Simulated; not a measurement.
# Os8Gd3, a composed functional +U: a self-consistent calculation at fixed positions

Program: an electronic-structure code (development build), plane waves with its own PAW datasets. The cell is a crystal's, with a point defect. It was generated, and needn't be a real material.

## Input

Lengths are in Å, energies in eV and positions fractional. Keys for the starting density, mixing and convergence are left out.

```yaml
crystal:
  lattice:
    - [5.183096, -0.047675, 0.060867]
    - [-2.632836, 4.621126, -0.061548]
    - [0.101136, -0.059698, 8.761304]
  symmetry: { detect: false, time_reversal: true }
  atoms:
    - { symbol: Os, position: [0.99942, 0.026317, 0.993114] }
    - { symbol: Os, position: [0.971439, 0.995524, 0.490224] }
    - { symbol: Os, position: [0.82665, 0.669317, 0.247565] }
    - { symbol: Os, position: [0.130658, 0.845166, 0.738653] }
    - { symbol: Os, position: [0.349454, 0.153274, 0.251983] }
    - { symbol: Os, position: [0.194596, 0.353258, 0.747336] }
    - { symbol: Os, position: [0.842124, 0.162383, 0.261061] }
    - { symbol: Os, position: [0.688553, 0.852101, 0.755948] }
    - { symbol: Gd, position: [0.312426, 0.628391, 0.059002] }
    - { symbol: Gd, position: [0.661846, 0.313451, 0.540932] }
    - { symbol: Gd, position: [0.315262, 0.682112, 0.432671] }
kpoints:
  mp_grid: { grid: [4, 4, 2], shift: [0.0, 0.0, 0.5] }
magnetization:
  spin_polarized: false
scf:
  occupations: { method: fermi_dirac }
hamiltonian:
  pseudopotentials: { kind: paw }
  xc: { exchange: { pbe: 0.33, rpw86: 0.67 }, correlation: lyp }
  hubbard:
    projectors: all-electron-ortho-atomic
    sites:
      - { species: Gd, l: f, u_eff: 5.7 }
      - { species: Os, l: d, u_eff: 1.38 }
basis:
  ecutwfc: 420
```

## Result

- Free energy: -119433.3684 eV per cell, -10857.5789 eV per atom (its zero depends on the PAW datasets)
- Energy extrapolated to zero smearing: -119433.1510 eV per cell
- Valence electrons: 182
- k-points at the start of the run: 16
- Spin: not polarised

Electrons near each atom are the smooth valence density's integral over a sphere (radii in Å: Os 1.40, Gd 1.40). The spheres may overlap, only waves up to 11 Å⁻¹ are summed, and the values aren't ionic charges.

| Atom | Electrons |
|---|---|
| Os 1 | 14.98 |
| Os 2 | 15.25 |
| Os 3 | 15.10 |
| Os 4 | 15.16 |
| Os 5 | 15.11 |
| Os 6 | 15.00 |
| Os 7 | 15.26 |
| Os 8 | 15.19 |
| Gd 9 | 16.07 |
| Gd 10 | 16.21 |
| Gd 11 | 16.22 |

Eigenvalues of the Hubbard occupation matrices (for one spin):

- Os 1 5d: 0.62 0.63 0.72 0.74 0.77
- Os 2 5d: 0.61 0.64 0.72 0.74 0.78
- Os 3 5d: 0.63 0.67 0.69 0.74 0.76
- Os 4 5d: 0.65 0.67 0.68 0.71 0.74
- Os 5 5d: 0.64 0.67 0.69 0.74 0.75
- Os 6 5d: 0.65 0.66 0.70 0.73 0.75
- Os 7 5d: 0.66 0.67 0.69 0.71 0.76
- Os 8 5d: 0.64 0.67 0.69 0.71 0.73
- Gd 9 4f: 0.00 0.00 0.00 0.91 0.97 0.97 0.98
- Gd 10 4f: 0.00 0.00 0.00 0.94 0.96 0.96 0.97
- Gd 11 4f: 0.00 0.00 0.00 0.94 0.95 0.96 0.98

Long-wave Fourier components of the smooth valence density, as its integral over the cell times exp(-iG·r), in electrons:

| h k l | d, Å | Re | Im |
|---|---|---|---|
| 0 0 1 | 8.759 | -17.5 | -8.93 |
| 0 1 0 | 4.596 | 18.2 | 8.49 |
| 1 -1 0 | 4.549 | 17.3 | 13.7 |
| 1 0 0 | 4.480 | 19.4 | -9.30 |
| 0 0 2 | 4.380 | -17.2 | -2.69 |
| 0 1 -1 | 4.092 | 7.82 | 4.77 |
| 1 -1 1 | 4.082 | 3.70 | 20.9 |
| 0 1 1 | 4.048 | -6.64 | 11.4 |
| 1 0 1 | 4.010 | 12.8 | -7.67 |
| 1 -1 -1 | 3.993 | 18.3 | 5.21 |
| 1 0 -1 | 3.967 | -1.20 | -16.6 |
| 1 -1 2 | 3.198 | -14.4 | 12.2 |
| 0 1 -2 | 3.192 | 0.73 | -4.61 |
| 1 0 2 | 3.153 | 0.08 | -2.34 |

This state isn't known to be the ground state.
